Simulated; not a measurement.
# O2Pr, PBE: a self-consistent calculation at fixed positions

Program: an electronic-structure code (development build), plane waves with its own PAW datasets. The cell is a known structure type with other elements put in, at an estimated volume. It was generated, and needn't be a real material.

## Input

Lengths are in Å, energies in eV and positions fractional. Keys for the starting density, mixing and convergence are left out.

```yaml
crystal:
  lattice:
    - [0.0, 2.828207, 2.828207]
    - [2.828207, 0.0, 2.828207]
    - [2.828207, 2.828207, 0.0]
  atoms:
    - { symbol: O, position: [0.25, 0.25, 0.25] }
    - { symbol: O, position: [0.75, 0.75, 0.75] }
    - { symbol: Pr, position: [0.0, 0.0, 0.0] }
kpoints:
  mp_grid: { grid: [6, 6, 6], shift: [0.0, 0.0, 0.0] }
magnetization:
  spin_polarized: false
scf:
  occupations: { method: fermi_dirac }
  lower_state_search: "off"
hamiltonian:
  pseudopotentials: { kind: paw }
  xc: pbe
basis:
  ecutwfc: 420
```

## Result

- Free energy: -8073.7290 eV per cell, -2691.2430 eV per atom (its zero depends on the PAW datasets)
- Energy extrapolated to zero smearing: -8073.5797 eV per cell
- Valence electrons: 25
- k-points at the start of the run: 16
- Spin: not polarised

Electrons near each atom are the smooth valence density's integral over a sphere (radii in Å: O 0.95, Pr 1.40). The spheres may overlap, only waves up to 11 Å⁻¹ are summed, and the values aren't ionic charges.

| Atom | Electrons |
|---|---|
| O 1 | 5.59 |
| O 2 | 5.59 |
| Pr 3 | 10.32 |

Long-wave Fourier components of the smooth valence density, as its integral over the cell times exp(-iG·r), in electrons:

| h k l | d, Å | Re | Im |
|---|---|---|---|
| 0 0 1 | 3.266 | 6.22 | 0.00 |
| 0 1 0 | 3.266 | 6.22 | 0.00 |
| 1 0 0 | 3.266 | 6.22 | 0.00 |
| 1 1 1 | 3.266 | 6.22 | 0.00 |
| 0 1 1 | 2.828 | -3.62 | 0.00 |
| 1 0 1 | 2.828 | -3.62 | 0.00 |
| 1 1 0 | 2.828 | -3.62 | 0.00 |
| 1 2 1 | 2.000 | 8.33 | 0.00 |
| 2 1 1 | 2.000 | 8.33 | 0.00 |
| 0 1 -1 | 2.000 | 8.33 | 0.00 |
| 1 0 -1 | 2.000 | 8.33 | 0.00 |
| 1 1 2 | 2.000 | 8.33 | 0.00 |
| 1 -1 0 | 2.000 | 8.33 | 0.00 |
| 0 1 2 | 1.706 | 1.22 | 0.00 |

This state isn't known to be the ground state.
